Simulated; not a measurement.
# Er2Cl6, revPBE: a self-consistent calculation at fixed positions

Program: an electronic-structure code (development build), plane waves with its own PAW datasets. The cell matches entry 6000034 of the Crystallography Open Database, at 1.028 times its volume per atom.

## Input

Lengths are in Å, energies in eV and positions fractional. Keys for the starting density, mixing and convergence are left out.

```yaml
crystal:
  lattice:
    - [3.433816, 5.927724, 0.0]
    - [3.433816, -5.927724, 0.0]
    - [2.270104, 0.0, -5.960104]
  atoms:
    - { symbol: Er, position: [0.1662, 0.8338, 0.0] }
    - { symbol: Er, position: [0.8338, 0.1662, 0.0] }
    - { symbol: Cl, position: [0.2199, 0.2199, 0.7525] }
    - { symbol: Cl, position: [0.7801, 0.7801, 0.2475] }
    - { symbol: Cl, position: [0.4187, 0.0635, 0.2463] }
    - { symbol: Cl, position: [0.9365, 0.5813, 0.7537] }
    - { symbol: Cl, position: [0.5813, 0.9365, 0.7537] }
    - { symbol: Cl, position: [0.0635, 0.4187, 0.2463] }
kpoints:
  mp_grid: { grid: [3, 3, 3], shift: [0.0, 0.0, 0.5] }
magnetization:
  spin_polarized: false
scf:
  occupations: { method: fermi_dirac }
  lower_state_search: "off"
hamiltonian:
  pseudopotentials: { kind: paw }
  xc: revpbe
basis:
  ecutwfc: 420
```

## Result

- Free energy: -30697.8966 eV per cell, -3837.2371 eV per atom (its zero depends on the PAW datasets)
- Energy extrapolated to zero smearing: -30697.2648 eV per cell
- Valence electrons: 86
- k-points at the start of the run: 10
- Spin: not polarised

Electrons near each atom are the smooth valence density's integral over a sphere (radii in Å: Er 1.40, Cl 1.28). The spheres may overlap, only waves up to 11 Å⁻¹ are summed, and the values aren't ionic charges.

| Atom | Electrons |
|---|---|
| Er 1 | 19.89 |
| Er 2 | 19.89 |
| Cl 3 | 6.24 |
| Cl 4 | 6.24 |
| Cl 5 | 6.23 |
| Cl 6 | 6.23 |
| Cl 7 | 6.23 |
| Cl 8 | 6.23 |

Long-wave Fourier components of the smooth valence density, as its integral over the cell times exp(-iG·r), in electrons:

| h k l | d, Å | Re | Im |
|---|---|---|---|
| 0 0 1 | 5.960 | 39.0 | 0.00 |
| 1 -1 0 | 5.928 | -21.5 | 0.00 |
| 0 1 0 | 5.644 | 21.6 | 0.00 |
| 1 0 0 | 5.644 | 21.6 | 0.00 |
| 0 1 1 | 4.943 | 19.4 | 0.00 |
| 1 0 1 | 4.943 | 19.4 | 0.00 |
| 1 -1 1 | 4.203 | -17.1 | 0.00 |
| 1 -1 -1 | 4.203 | -17.1 | 0.00 |
| 0 1 -1 | 3.577 | 15.2 | 0.00 |
| 1 0 -1 | 3.577 | 15.2 | 0.00 |
| 1 1 1 | 3.370 | 31.5 | 0.00 |
| 1 -2 0 | 3.365 | -30.2 | 0.00 |
| 2 -1 0 | 3.365 | -30.2 | 0.00 |
| 1 1 0 | 3.209 | 7.72 | 0.00 |

This state isn't known to be the ground state.
